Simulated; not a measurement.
# Fe2Yb2GeSn, r2SCAN: a self-consistent calculation at fixed positions

Program: an electronic-structure code (development build), plane waves with its own PAW datasets. The cell is a crystal's, with a point defect. It was generated, and needn't be a real material.

## Input

Lengths are in Å, energies in eV and positions fractional. Keys for the starting density, mixing and convergence are left out.

```yaml
crystal:
  lattice:
    - [-0.008903, 3.917178, -0.015367]
    - [5.321795, -1.970683, -0.003014]
    - [-1.205101, 1.982291, -5.326837]
  atoms:
    - { symbol: Fe, position: [0.207494, 0.799786, 0.422911] }
    - { symbol: Fe, position: [0.764117, 0.194003, 0.599777] }
    - { symbol: Yb, position: [0.418667, 0.638191, 0.754314] }
    - { symbol: Yb, position: [0.573389, 0.33638, 0.224216] }
    - { symbol: Ge, position: [0.176039, 0.127788, 0.804637] }
    - { symbol: Sn, position: [0.853323, 0.856601, 0.196889] }
kpoints:
  mp_grid: { grid: [5, 4, 4], shift: [0.5, 0.0, 0.0] }
magnetization:
  spin_polarized: false
scf:
  occupations: { method: fermi_dirac }
  lower_state_search: standard
hamiltonian:
  pseudopotentials: { kind: paw }
  xc: r2scan
basis:
  ecutwfc: 500
```

## Result

- Free energy: -46923.7417 eV per cell, -7820.6236 eV per atom (its zero depends on the PAW datasets)
- Energy extrapolated to zero smearing: -46923.5480 eV per cell
- Valence electrons: 108
- k-points at the start of the run: 42
- Spin: not polarised

Electrons near each atom are the smooth valence density's integral over a sphere (radii in Å: Fe 1.40, Yb 1.40, Ge 1.40, Sn 1.40). The spheres may overlap, only waves up to 11 Å⁻¹ are summed, and the values aren't ionic charges.

| Atom | Electrons |
|---|---|
| Fe 1 | 15.96 |
| Fe 2 | 15.93 |
| Yb 3 | 22.13 |
| Yb 4 | 22.12 |
| Ge 5 | 13.42 |
| Sn 6 | 12.76 |

Long-wave Fourier components of the smooth valence density, as its integral over the cell times exp(-iG·r), in electrons:

| h k l | d, Å | Re | Im |
|---|---|---|---|
| 0 0 1 | 5.321 | -12.5 | 2.63 |
| 0 1 0 | 5.189 | 0.68 | -1.54 |
| 0 1 -1 | 4.202 | -2.29 | -3.00 |
| 1 -1 1 | 3.562 | -13.2 | -0.75 |
| 1 0 0 | 3.539 | -16.9 | -2.44 |
| 1 0 1 | 3.390 | 15.8 | -0.62 |
| 1 -1 0 | 3.381 | 2.24 | -4.70 |
| 0 1 1 | 3.366 | -6.55 | -3.45 |
| 1 -1 2 | 2.665 | -19.3 | 2.04 |
| 0 0 2 | 2.661 | -33.1 | -4.13 |
| 1 0 -1 | 2.641 | -19.1 | 1.53 |
| 1 -2 1 | 2.627 | 38.2 | 0.74 |
| 1 1 0 | 2.613 | 42.6 | 3.62 |
| 0 1 -2 | 2.610 | 26.4 | 1.55 |

This state isn't known to be the ground state.
